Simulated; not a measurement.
# Fe2N2, a composed functional: a self-consistent calculation at fixed positions

Program: an electronic-structure code (development build), plane waves with its own PAW datasets. The cell is a known structure type with other elements put in, at an estimated volume. It was generated, and needn't be a real material.

## Input

Lengths are in Å, energies in eV and positions fractional. Keys for the starting density, mixing and convergence are left out.

```yaml
crystal:
  lattice:
    - [2.908882, 0.0, 0.0]
    - [-1.454441, 2.519169, 0.0]
    - [0.0, 0.0, 4.737442]
  atoms:
    - { symbol: Fe, position: [0.6667, 0.3333, 0.5912], spin: 4.0 }
    - { symbol: Fe, position: [0.3334, 0.6667, 0.0912], spin: 4.0 }
    - { symbol: "N", position: [0.6667, 0.3333, 0.9688], spin: 0.0 }
    - { symbol: "N", position: [0.3334, 0.6667, 0.4688], spin: 0.0 }
kpoints:
  mp_grid: { grid: [7, 7, 4], shift: [0, 0, 0] }
magnetization:
  spin_polarized: true
scf:
  occupations: { method: fermi_dirac }
hamiltonian:
  pseudopotentials: { kind: paw }
  xc: { preset: r2scan0, exx: 0.085 }
basis:
  ecutwfc: 500
```

## Result

- Free energy: -9738.0066 eV per cell, -2434.5017 eV per atom (its zero depends on the PAW datasets)
- Energy extrapolated to zero smearing: -9737.9884 eV per cell
- Valence electrons: 42
- k-points at the start of the run: 48
- Spin: collinear, with every site's spin moment under 0.01 μB

Electrons near each atom are the smooth valence density's integral over a sphere (radii in Å: Fe 1.40, N 1.02). The spheres may overlap, only waves up to 11 Å⁻¹ are summed, and the values aren't ionic charges.

| Atom | Electrons |
|---|---|
| Fe 1 | 17.65 |
| Fe 2 | 17.65 |
| N 3 | 5.35 |
| N 4 | 5.35 |

Long-wave Fourier components of the smooth valence density, as the integral over the cell of the density times exp(-iG·r), in electrons:

| h k l | d, Å | Re | Im |
|---|---|---|---|
| 0 1 0 | 2.519 | -13.1 | 0.00 |
| 1 0 0 | 2.519 | -13.1 | 0.00 |
| 1 -1 0 | 2.519 | -13.1 | 0.00 |
| 0 0 2 | 2.369 | 13.1 | -15.7 |
| 0 1 1 | 2.224 | 9.56 | 9.29 |
| 0 1 -1 | 2.224 | -9.56 | 9.29 |
| 1 0 1 | 2.224 | -9.57 | -9.28 |
| 1 0 -1 | 2.224 | 9.56 | -9.29 |
| 1 -1 1 | 2.224 | 9.57 | 9.28 |
| 1 -1 -1 | 2.224 | -9.56 | 9.29 |
| 0 1 2 | 1.726 | -4.34 | 6.00 |
| 0 1 -2 | 1.726 | -4.34 | -6.00 |
| 1 0 2 | 1.726 | -4.34 | 6.01 |
| 1 0 -2 | 1.726 | -4.34 | -6.00 |

This state isn't known to be the ground state. A hybrid can settle in a wrong state on a partly filled d or f shell, so these values are doubtful.
